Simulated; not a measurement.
# CoYO3, a composed functional: a self-consistent calculation at fixed positions

Program: an electronic-structure code (development build), plane waves with its own PAW datasets. The cell is a known structure type with other elements put in, at an estimated volume. It was generated, and needn't be a real material.

## Input

Lengths are in Å, energies in eV and positions fractional. Keys for the starting density, mixing and convergence are left out.

```yaml
crystal:
  lattice:
    - [3.686762, 0.0, 0.0]
    - [0.0, 3.686762, 0.0]
    - [0.0, 0.0, 3.686762]
  atoms:
    - { symbol: Co, position: [0.5, 0.5, 0.5] }
    - { symbol: "Y", position: [0.0, 0.0, 0.0] }
    - { symbol: O, position: [0.5, 0.5, 0.0] }
    - { symbol: O, position: [0.0, 0.5, 0.5] }
    - { symbol: O, position: [0.5, 0.0, 0.5] }
kpoints:
  mp_grid: { grid: [5, 5, 5], shift: [0.0, 0.0, 0.0] }
magnetization:
  spin_polarized: false
scf:
  occupations: { method: fermi_dirac, width: 0.081 }
  lower_state_search: "off"
hamiltonian:
  pseudopotentials: { kind: paw }
  xc: { exchange: { rpw86: 0.18, slater: 0.82 }, correlation: lda }
basis:
  ecutwfc: 420
```

## Result

- Free energy: -10546.0344 eV per cell, -2109.2069 eV per atom (its zero depends on the PAW datasets)
- Energy extrapolated to zero smearing: -10545.9883 eV per cell
- Valence electrons: 46
- k-points at the start of the run: 10
- Spin: not polarised

Electrons near each atom are the smooth valence density's integral over a sphere (radii in Å: Co 1.39, Y 1.40, O 0.95). The spheres may overlap, only waves up to 11 Å⁻¹ are summed, and the values aren't ionic charges.

| Atom | Electrons |
|---|---|
| Co 1 | 18.70 |
| Y 2 | 8.70 |
| O 3 | 5.76 |
| O 4 | 5.76 |
| O 5 | 5.76 |

Long-wave Fourier components of the smooth valence density, as the integral over the cell of the density times exp(-iG·r), in electrons:

| h k l | d, Å | Re | Im |
|---|---|---|---|
| 0 0 1 | 3.687 | -12.2 | 0.00 |
| 0 1 0 | 3.687 | -12.2 | 0.00 |
| 1 0 0 | 3.687 | -12.2 | 0.00 |
| 0 1 1 | 2.607 | 11.9 | 0.00 |
| 0 1 -1 | 2.607 | 11.9 | 0.00 |
| 1 0 1 | 2.607 | 11.9 | 0.00 |
| 1 0 -1 | 2.607 | 11.9 | 0.00 |
| 1 1 0 | 2.607 | 11.9 | 0.00 |
| 1 -1 0 | 2.607 | 11.9 | 0.00 |
| 1 1 1 | 2.129 | 2.98 | 0.00 |
| 1 1 -1 | 2.129 | 2.98 | 0.00 |
| 1 -1 1 | 2.129 | 2.98 | 0.00 |
| 1 -1 -1 | 2.129 | 2.98 | 0.00 |
| 0 0 2 | 1.843 | 19.2 | 0.00 |

This state isn't known to be the ground state. Spin polarisation was switched off, and a magnetic state may lie much lower.
